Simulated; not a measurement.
# Pb2Ti2F6, r2SCAN: a self-consistent calculation at fixed positions

Program: an electronic-structure code (development build), plane waves with its own PAW datasets. The cell is a known structure type with other elements put in, at an estimated volume. It was generated, and needn't be a real material.

## Input

Lengths are in Å, energies in eV and positions fractional. Keys for the starting density, mixing and convergence are left out.

```yaml
crystal:
  lattice:
    - [4.01202137, 4.01202137, 0.0]
    - [0.0, 4.01202137, 4.26990045]
    - [4.01202137, 0.0, 4.26990045]
  atoms:
    - { symbol: Pb, position: [0.0, 0.0, 0.0] }
    - { symbol: Pb, position: [0.5, 0.5, 0.5] }
    - { symbol: Ti, position: [0.2305, 0.2695, 0.2695] }
    - { symbol: Ti, position: [0.7305, 0.7695, 0.7695] }
    - { symbol: F, position: [0.443, 0.057, 0.057] }
    - { symbol: F, position: [0.943, 0.557, 0.557] }
    - { symbol: F, position: [0.4415, 0.5585, 0.0585] }
    - { symbol: F, position: [0.9415, 0.0585, 0.5585] }
    - { symbol: F, position: [0.4415, 0.0585, 0.5585] }
    - { symbol: F, position: [0.9415, 0.5585, 0.0585] }
kpoints:
  mp_grid: { grid: [4, 4, 4], shift: [0.0, 0.0, 0.0] }
magnetization:
  spin_polarized: true
scf:
  occupations: { method: methfessel_paxton, width: 0.2649 }
hamiltonian:
  pseudopotentials: { kind: paw }
  xc: r2scan
basis:
  ecutwfc: 500
```

## Result

- Free energy: -33713.0776 eV per cell, -3371.3078 eV per atom (its zero depends on the PAW datasets)
- Energy extrapolated to zero smearing: -33713.0802 eV per cell
- Valence electrons: 94
- k-points at the start of the run: 36 (the crystal's symmetry wasn't imposed)
- Spin: collinear
- Total spin moment of the cell: about 4.4 μB

Electrons near each atom are the smooth valence density's integral over a sphere (radii in Å: Pb 1.40, Ti 1.40, F 0.96). The spheres may overlap, only waves up to 11 Å⁻¹ are summed, and the values aren't ionic charges. The spin moments are the program's own, from other spheres that don't overlap.

| Atom | Electrons | Spin moment, μB |
|---|---|---|
| Pb 1 | 11.91 | 0.07 |
| Pb 2 | 11.91 | 0.08 |
| Ti 3 | 11.62 | 1.06 |
| Ti 4 | 11.62 | 1.06 |
| F 5 | 6.79 | 0.03 |
| F 6 | 6.79 | 0.03 |
| F 7 | 6.79 | 0.06 |
| F 8 | 6.79 | 0.06 |
| F 9 | 6.79 | 0.06 |
| F 10 | 6.79 | 0.06 |

Long-wave Fourier components of the smooth valence density, as its integral over the cell times exp(-iG·r), in electrons:

| h k l | d, Å | Re | Im |
|---|---|---|---|
| 0 0 1 | 4.726 | -0.01 | -0.03 |
| 0 1 0 | 4.726 | -0.01 | -0.03 |
| 1 0 0 | 4.726 | -0.01 | 0.03 |
| 1 1 1 | 4.726 | -0.01 | -0.03 |
| 0 1 1 | 4.270 | -6.96 | 12.7 |
| 1 0 1 | 4.012 | -10.7 | 0.00 |
| 1 1 0 | 4.012 | -10.7 | 0.00 |
| 1 0 -1 | 2.924 | 20.4 | -3.60 |
| 1 1 2 | 2.924 | 20.4 | 3.60 |
| 1 2 1 | 2.924 | 20.4 | 3.60 |
| 1 -1 0 | 2.924 | 20.4 | -3.60 |
| 0 1 -1 | 2.837 | 17.5 | 0.00 |
| 2 1 1 | 2.837 | 17.5 | 0.00 |
| 1 0 2 | 2.432 | 0.01 | 0.09 |

This state isn't known to be the ground state.
